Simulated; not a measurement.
# BiAgTe2Gd2Mn2Si2, a composed functional: a self-consistent calculation at fixed positions

Program: an electronic-structure code (development build), plane waves with its own PAW datasets. The cell is a stack of two films. It was generated, and needn't be a real material.

## Input

Lengths are in Å, energies in eV and positions fractional. Keys for the starting density, mixing and convergence are left out.

```yaml
crystal:
  lattice:
    - [4.145977, 0.019848, 0.042107]
    - [-0.037533, -7.883354, -0.102103]
    - [0.076695, 0.098345, 7.667101]
  atoms:
    - { symbol: Bi, position: [0.715473, 0.087342, 0.21967], spin: 0.0 }
    - { symbol: Ag, position: [0.655626, 0.597452, 0.212781], spin: 0.0 }
    - { symbol: Te, position: [0.115911, 0.319915, 0.224855], spin: 0.0 }
    - { symbol: Te, position: [0.156603, 0.812297, 0.205733], spin: 0.0 }
    - { symbol: Gd, position: [0.87164, 0.358006, 0.620777], spin: 7.0 }
    - { symbol: Gd, position: [0.372652, 0.027403, 0.864675], spin: 7.0 }
    - { symbol: Mn, position: [0.46086, 0.697397, 0.611368], spin: 4.5 }
    - { symbol: Mn, position: [0.913118, 0.695494, 0.791853], spin: 4.5 }
    - { symbol: Si, position: [0.903959, 0.918704, 0.589314], spin: 0.0 }
    - { symbol: Si, position: [0.400988, 0.480323, 0.835772], spin: 0.0 }
kpoints:
  mp_grid: { grid: [4, 3, 3], shift: [0.5, 0.0, 0.0] }
magnetization:
  spin_polarized: true
scf:
  occupations: { method: gaussian, width: 0.071 }
hamiltonian:
  pseudopotentials: { kind: paw }
  xc: { exchange: { pbe: 0.75, rpw86: 0.25 }, correlation: pbe }
basis:
  ecutwfc: 420
```

## Result

- Free energy: -61786.9360 eV per cell, -6178.6936 eV per atom (its zero depends on the PAW datasets)
- Energy extrapolated to zero smearing: -61786.9291 eV per cell
- Valence electrons: 140
- k-points at the start of the run: 18
- Spin: collinear
- Total spin moment of the cell: about 14.1 μB

Electrons near each atom are the smooth valence density's integral over a sphere (radii in Å: Bi 1.40, Ag 1.40, Te 1.40, Gd 1.40, Mn 1.40, Si 1.40). The spheres may overlap, only waves up to 11 Å⁻¹ are summed, and the values aren't ionic charges. The spin moments are the program's own, from other spheres that don't overlap.

| Atom | Electrons | Spin moment, μB |
|---|---|---|
| Bi 1 | 13.10 | 0.00 |
| Ag 2 | 18.07 | -0.01 |
| Te 3 | 14.33 | -0.01 |
| Te 4 | 14.21 | -0.01 |
| Gd 5 | 15.73 | 6.90 |
| Gd 6 | 15.67 | 6.98 |
| Mn 7 | 14.34 | -2.98 |
| Mn 8 | 14.42 | 2.84 |
| Si 9 | 3.22 | 0.02 |
| Si 10 | 3.28 | -0.05 |

Long-wave Fourier components of the smooth valence density, as its integral over the cell times exp(-iG·r), in electrons:

| h k l | d, Å | Re | Im |
|---|---|---|---|
| 0 1 0 | 7.881 | -7.64 | 15.9 |
| 0 0 1 | 7.664 | 3.64 | -8.05 |
| 0 1 -1 | 5.566 | 22.0 | 1.32 |
| 0 1 1 | 5.425 | 6.47 | 1.71 |
| 1 0 0 | 4.145 | 3.21 | 8.44 |
| 0 2 0 | 3.941 | -12.2 | -10.5 |
| 0 0 2 | 3.832 | -51.9 | -25.6 |
| 1 -1 0 | 3.683 | -8.52 | -4.61 |
| 1 0 1 | 3.677 | -0.19 | -11.6 |
| 1 1 0 | 3.655 | -5.47 | -26.2 |
| 1 0 -1 | 3.616 | -3.10 | -5.88 |
| 0 2 -1 | 3.542 | 12.8 | -9.24 |
| 0 1 -2 | 3.482 | 2.93 | -28.5 |
| 0 2 1 | 3.469 | 12.2 | -10.1 |

This state isn't known to be the ground state.
